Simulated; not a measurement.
# La4Ir12B8, a composed functional: a self-consistent calculation at fixed positions

Program: an electronic-structure code (development build), plane waves with its own PAW datasets. The cell is strained, with displaced atoms. It was generated, and needn't be a real material.

## Input

Lengths are in Å, energies in eV and positions fractional. Keys for the starting density, mixing and convergence are left out.

```yaml
crystal:
  lattice:
    - [2.644348, 4.860459, -3.18684]
    - [-2.782749, 4.881431, 3.096049]
    - [5.593383, -0.13884, 6.430791]
  atoms:
    - { symbol: La, position: [0.002419, 0.000698, 0.001645] }
    - { symbol: La, position: [0.503389, 0.492268, 0.499727] }
    - { symbol: La, position: [0.254673, 0.753269, 0.756423] }
    - { symbol: La, position: [0.753761, 0.246786, 0.24861] }
    - { symbol: Ir, position: [0.12241, 0.870546, 0.375801] }
    - { symbol: Ir, position: [0.629161, 0.37494, 0.871751] }
    - { symbol: Ir, position: [0.379241, 0.627178, 0.122663] }
    - { symbol: Ir, position: [0.882536, 0.122564, 0.621424] }
    - { symbol: Ir, position: [0.2505, 0.255249, 0.255523] }
    - { symbol: Ir, position: [0.996596, 0.518634, 0.496236] }
    - { symbol: Ir, position: [0.747244, 0.748284, 0.753159] }
    - { symbol: Ir, position: [0.505937, 0.997221, 0.997986] }
    - { symbol: Ir, position: [0.001469, 0.507819, 0.998406] }
    - { symbol: Ir, position: [0.493788, 0.998007, 0.504751] }
    - { symbol: Ir, position: [0.250145, 0.256673, 0.747663] }
    - { symbol: Ir, position: [0.751692, 0.745761, 0.250494] }
    - { symbol: B, position: [0.085093, 0.592156, 0.242131] }
    - { symbol: B, position: [0.579343, 0.085524, 0.753776] }
    - { symbol: B, position: [0.330647, 0.34166, 0.007536] }
    - { symbol: B, position: [0.82921, 0.831387, 0.497935] }
    - { symbol: B, position: [0.170285, 0.174799, 0.502096] }
    - { symbol: B, position: [0.668683, 0.672535, 0.005032] }
    - { symbol: B, position: [0.421221, 0.919268, 0.252332] }
    - { symbol: B, position: [0.911803, 0.421564, 0.749292] }
kpoints:
  mp_grid: { grid: [3, 3, 2], shift: [0.0, 0.5, 0.5] }
magnetization:
  spin_polarized: false
scf:
  occupations: { method: gaussian, width: 0.0837 }
  lower_state_search: "off"
hamiltonian:
  pseudopotentials: { kind: paw }
  xc: { exchange: r2scan, correlation: pbe }
basis:
  ecutwfc: 500
```

## Result

- Free energy: -169684.8572 eV per cell, -7070.2024 eV per atom (its zero depends on the PAW datasets)
- Energy extrapolated to zero smearing: -169684.8433 eV per cell
- Valence electrons: 272
- k-points at the start of the run: 9
- Spin: not polarised

Electrons near each atom are the smooth valence density's integral over a sphere (radii in Å: La 1.40, Ir 1.40, B 1.15). The spheres may overlap, only waves up to 11 Å⁻¹ are summed, and the values aren't ionic charges.

| Atom | Electrons |
|---|---|
| La 1 | 8.31 |
| La 2 | 8.31 |
| La 3 | 8.32 |
| La 4 | 8.31 |
| Ir 5 | 16.22 |
| Ir 6 | 16.22 |
| Ir 7 | 16.28 |
| Ir 8 | 16.17 |
| Ir 9 | 16.23 |
| Ir 10 | 16.27 |
| Ir 11 | 16.24 |
| Ir 12 | 16.25 |
| Ir 13 | 16.32 |
| Ir 14 | 16.28 |
| Ir 15 | 16.25 |
| Ir 16 | 16.36 |
| B 17 | 3.09 |
| B 18 | 3.05 |
| B 19 | 2.99 |
| B 20 | 3.10 |
| B 21 | 3.04 |
| B 22 | 3.11 |
| B 23 | 2.97 |
| B 24 | 3.03 |

Long-wave Fourier components of the smooth valence density, as its integral over the cell times exp(-iG·r), in electrons:

| h k l | d, Å | Re | Im |
|---|---|---|---|
| 0 0 1 | 8.433 | -0.28 | 0.33 |
| 0 1 0 | 6.310 | -1.34 | 3.29 |
| 1 0 0 | 6.251 | 0.31 | 0.46 |
| 1 0 -1 | 5.366 | -1.08 | 2.65 |
| 0 1 1 | 5.278 | 0.14 | 1.58 |
| 1 1 0 | 4.869 | -35.1 | 1.35 |
| 0 1 -1 | 4.853 | -35.1 | 0.31 |
| 1 0 1 | 4.737 | -34.5 | -0.05 |
| 1 1 -1 | 4.279 | -0.68 | -0.15 |
| 0 0 2 | 4.216 | 0.58 | 1.45 |
| 1 1 1 | 4.156 | 1.64 | -0.65 |
| 1 -1 0 | 4.109 | 0.59 | -1.58 |
| 1 -1 -1 | 3.920 | -1.40 | 3.12 |
| 1 0 -2 | 3.727 | 1.16 | -1.33 |

This state isn't known to be the ground state.
